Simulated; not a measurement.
# Tl2HgSnSb4, PBE: a self-consistent calculation at fixed positions

Program: an electronic-structure code (development build), plane waves with its own PAW datasets. The cell is a known structure type with other elements put in, then strained and with its atoms displaced. It was generated, and needn't be a real material.

## Input

Lengths are in Å, energies in eV and positions fractional. Keys for the starting density, mixing and convergence are left out.

```yaml
crystal:
  lattice:
    - [-3.944982, 3.991163, 3.554966]
    - [4.010409, -3.92069, 3.549047]
    - [4.108458, 4.084166, -3.472284]
  atoms:
    - { symbol: Tl, position: [0.464307, 0.952145, 0.45801] }
    - { symbol: Tl, position: [0.99933, 0.493947, 0.498844] }
    - { symbol: Hg, position: [0.529351, 0.508503, 0.014217] }
    - { symbol: Sn, position: [0.004465, 0.979005, 0.98283] }
    - { symbol: Sb, position: [0.404906, 0.397166, 0.321986] }
    - { symbol: Sb, position: [0.554142, 0.915321, 0.968356] }
    - { symbol: Sb, position: [0.049068, 0.060078, 0.595588] }
    - { symbol: Sb, position: [0.972161, 0.582216, 0.995981] }
kpoints:
  mp_grid: { grid: [4, 4, 3], shift: [0.5, 0.0, 0.0] }
magnetization:
  spin_polarized: false
scf:
  occupations: { method: fermi_dirac }
  lower_state_search: "off"
hamiltonian:
  pseudopotentials: { kind: paw }
  xc: pbe
basis:
  ecutwfc: 420
```

## Result

- Free energy: -68661.5162 eV per cell, -8582.6895 eV per atom (its zero depends on the PAW datasets)
- Energy extrapolated to zero smearing: -68661.4189 eV per cell
- Valence electrons: 120
- k-points at the start of the run: 24
- Spin: not polarised

Electrons near each atom are the smooth valence density's integral over a sphere (radii in Å: Tl 1.40, Hg 1.40, Sn 1.40, Sb 1.40). The spheres may overlap, only waves up to 11 Å⁻¹ are summed, and the values aren't ionic charges.

| Atom | Electrons |
|---|---|
| Tl 1 | 11.22 |
| Tl 2 | 11.21 |
| Hg 3 | 18.71 |
| Sn 4 | 12.44 |
| Sb 5 | 13.14 |
| Sb 6 | 13.03 |
| Sb 7 | 12.97 |
| Sb 8 | 13.12 |

Long-wave Fourier components of the smooth valence density, as its integral over the cell times exp(-iG·r), in electrons:

| h k l | d, Å | Re | Im |
|---|---|---|---|
| 0 0 1 | 5.839 | 17.1 | -4.57 |
| 1 -1 0 | 5.610 | 14.8 | -1.08 |
| 0 1 0 | 5.392 | -4.58 | 5.47 |
| 1 0 0 | 5.384 | -2.95 | -3.90 |
| 1 0 -1 | 5.297 | -5.06 | -1.83 |
| 0 1 -1 | 5.280 | -5.48 | 1.65 |
| 1 -1 -1 | 4.056 | 15.7 | -0.56 |
| 1 -1 1 | 4.035 | 11.2 | -6.80 |
| 1 1 -1 | 3.551 | -0.27 | 3.51 |
| 0 1 1 | 3.305 | -12.1 | 28.4 |
| 1 0 1 | 3.297 | -12.3 | 28.0 |
| 1 0 -2 | 3.237 | 4.42 | 24.3 |
| 0 1 -2 | 3.228 | 3.24 | 18.3 |
| 1 -2 0 | 3.197 | -1.40 | 28.6 |

This state isn't known to be the ground state.
